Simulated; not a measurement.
# Te4Br4S4, a composed functional: a self-consistent calculation at fixed positions

Program: an electronic-structure code (development build), plane waves with its own PAW datasets. The cell is a known structure type with other elements put in, at an estimated volume. It was generated, and needn't be a real material.

## Input

Lengths are in Å, energies in eV and positions fractional. Keys for the starting density, mixing and convergence are left out.

```yaml
crystal:
  lattice:
    - [8.448822, 0.0, 0.0]
    - [0.0, 10.013797, 0.0]
    - [0.0, 0.0, 4.060753]
  atoms:
    - { symbol: Te, position: [0.1205, 0.1326, 0.25] }
    - { symbol: Te, position: [0.8795, 0.8674, 0.75] }
    - { symbol: Te, position: [0.6205, 0.3674, 0.25] }
    - { symbol: Te, position: [0.3795, 0.6326, 0.75] }
    - { symbol: Br, position: [0.5133, 0.8227, 0.25] }
    - { symbol: Br, position: [0.4867, 0.1773, 0.75] }
    - { symbol: Br, position: [0.0133, 0.6773, 0.25] }
    - { symbol: Br, position: [0.9867, 0.3227, 0.75] }
    - { symbol: S, position: [0.8376, 0.0456, 0.25] }
    - { symbol: S, position: [0.1624, 0.9544, 0.75] }
    - { symbol: S, position: [0.3376, 0.4544, 0.25] }
    - { symbol: S, position: [0.6624, 0.5456, 0.75] }
kpoints:
  mp_grid: { grid: [2, 2, 5], shift: [0.0, 0.0, 0.0] }
magnetization:
  spin_polarized: false
scf:
  occupations: { method: gaussian, width: 0.0315 }
  lower_state_search: "off"
hamiltonian:
  pseudopotentials: { kind: paw }
  xc:
    exchange: { pbe: { weight: 1.0, kappa: 0.848, mu: 0.254 } }
    correlation: { pbe: { weight: 1.0, beta: 0.0425 } }
basis:
  ecutwfc: 420
```

## Result

- Free energy: -42981.9942 eV per cell, -3581.8329 eV per atom (its zero depends on the PAW datasets)
- Energy extrapolated to zero smearing: -42981.9890 eV per cell
- Valence electrons: 116
- k-points at the start of the run: 12
- Spin: not polarised

Electrons near each atom are the smooth valence density's integral over a sphere (radii in Å: Te 1.40, Br 1.40, S 1.32). The spheres may overlap, only waves up to 11 Å⁻¹ are summed, and the values aren't ionic charges.

| Atom | Electrons |
|---|---|
| Te 1 | 13.86 |
| Te 2 | 13.86 |
| Te 3 | 13.86 |
| Te 4 | 13.86 |
| Br 5 | 5.98 |
| Br 6 | 5.98 |
| Br 7 | 5.98 |
| Br 8 | 5.98 |
| S 9 | 5.17 |
| S 10 | 5.17 |
| S 11 | 5.17 |
| S 12 | 5.17 |

Long-wave Fourier components of the smooth valence density, as its integral over the cell times exp(-iG·r), in electrons:

| h k l | d, Å | Re | Im |
|---|---|---|---|
| 1 1 0 | 6.457 | 26.7 | 0.00 |
| 1 -1 0 | 6.457 | 26.7 | 0.00 |
| 0 2 0 | 5.007 | -2.44 | 0.00 |
| 1 2 0 | 4.307 | -26.1 | 0.00 |
| 1 -2 0 | 4.307 | 26.1 | 0.00 |
| 2 0 0 | 4.224 | 13.4 | 0.00 |
| 2 1 0 | 3.892 | -26.9 | 0.00 |
| 2 -1 0 | 3.892 | 26.9 | 0.00 |
| 0 1 1 | 3.763 | -22.0 | 0.00 |
| 0 1 -1 | 3.763 | 22.0 | 0.00 |
| 1 1 1 | 3.438 | -8.32 | 0.00 |
| 1 1 -1 | 3.438 | 8.32 | 0.00 |
| 1 -1 1 | 3.438 | -8.32 | 0.00 |
| 1 -1 -1 | 3.438 | 8.32 | 0.00 |

This state isn't known to be the ground state.
